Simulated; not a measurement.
# Bi2YIO4, r2SCAN: a self-consistent calculation at fixed positions

Program: an electronic-structure code (development build), plane waves with its own PAW datasets. The cell matches entry 1526549 of the Crystallography Open Database, at 1.015 times its volume per atom.

## Input

Lengths are in Å, energies in eV and positions fractional. Keys for the starting density, mixing and convergence are left out.

```yaml
crystal:
  lattice:
    - [3.917552, 0.0, 0.0]
    - [0.0, 3.917552, 0.0]
    - [0.0, 0.0, 9.600652]
  atoms:
    - { symbol: Bi, position: [0.5, 0.5, 0.7414] }
    - { symbol: Bi, position: [0.5, 0.5, 0.2586] }
    - { symbol: "Y", position: [0.0, 0.0, 0.0] }
    - { symbol: I, position: [0.0, 0.0, 0.5] }
    - { symbol: O, position: [0.5, 0.0, 0.858] }
    - { symbol: O, position: [0.0, 0.5, 0.858] }
    - { symbol: O, position: [0.5, 0.0, 0.142] }
    - { symbol: O, position: [0.0, 0.5, 0.142] }
kpoints:
  mp_grid: { grid: [5, 5, 2], shift: [0.5, 0.5, 0.5] }
magnetization:
  spin_polarized: false
scf:
  occupations: { method: fermi_dirac, width: 0.1082 }
  lower_state_search: "off"
hamiltonian:
  pseudopotentials: { kind: paw }
  xc: r2scan
basis:
  ecutwfc: 500
```

## Result

- Free energy: -38490.5378 eV per cell, -4811.3172 eV per atom (its zero depends on the PAW datasets)
- Energy extrapolated to zero smearing: -38490.5378 eV per cell
- Valence electrons: 82
- k-points at the start of the run: 6
- Spin: not polarised

Electrons near each atom are the smooth valence density's integral over a sphere (radii in Å: Bi 1.40, Y 1.40, I 1.40, O 0.95). The spheres may overlap, only waves up to 11 Å⁻¹ are summed, and the values aren't ionic charges.

| Atom | Electrons |
|---|---|
| Bi 1 | 12.67 |
| Bi 2 | 12.67 |
| Y 3 | 8.85 |
| I 4 | 15.15 |
| O 5 | 5.72 |
| O 6 | 5.72 |
| O 7 | 5.72 |
| O 8 | 5.72 |

Long-wave Fourier components of the smooth valence density, as the integral over the cell of the density times exp(-iG·r), in electrons:

| h k l | d, Å | Re | Im |
|---|---|---|---|
| 0 0 1 | 9.601 | 7.20 | 0.00 |
| 0 0 2 | 4.800 | -5.36 | 0.00 |
| 0 1 0 | 3.918 | -0.52 | 0.00 |
| 1 0 0 | 3.918 | -0.52 | 0.00 |
| 0 1 1 | 3.627 | -4.24 | 0.00 |
| 0 1 -1 | 3.627 | -4.24 | 0.00 |
| 1 0 1 | 3.627 | -4.24 | 0.00 |
| 1 0 -1 | 3.627 | -4.24 | 0.00 |
| 0 0 3 | 3.200 | -19.2 | 0.00 |
| 0 1 2 | 3.035 | 31.3 | 0.00 |
| 0 1 -2 | 3.035 | 31.3 | 0.00 |
| 1 0 2 | 3.035 | 31.3 | 0.00 |
| 1 0 -2 | 3.035 | 31.3 | 0.00 |
| 1 1 0 | 2.770 | 11.3 | 0.00 |

This state isn't known to be the ground state.
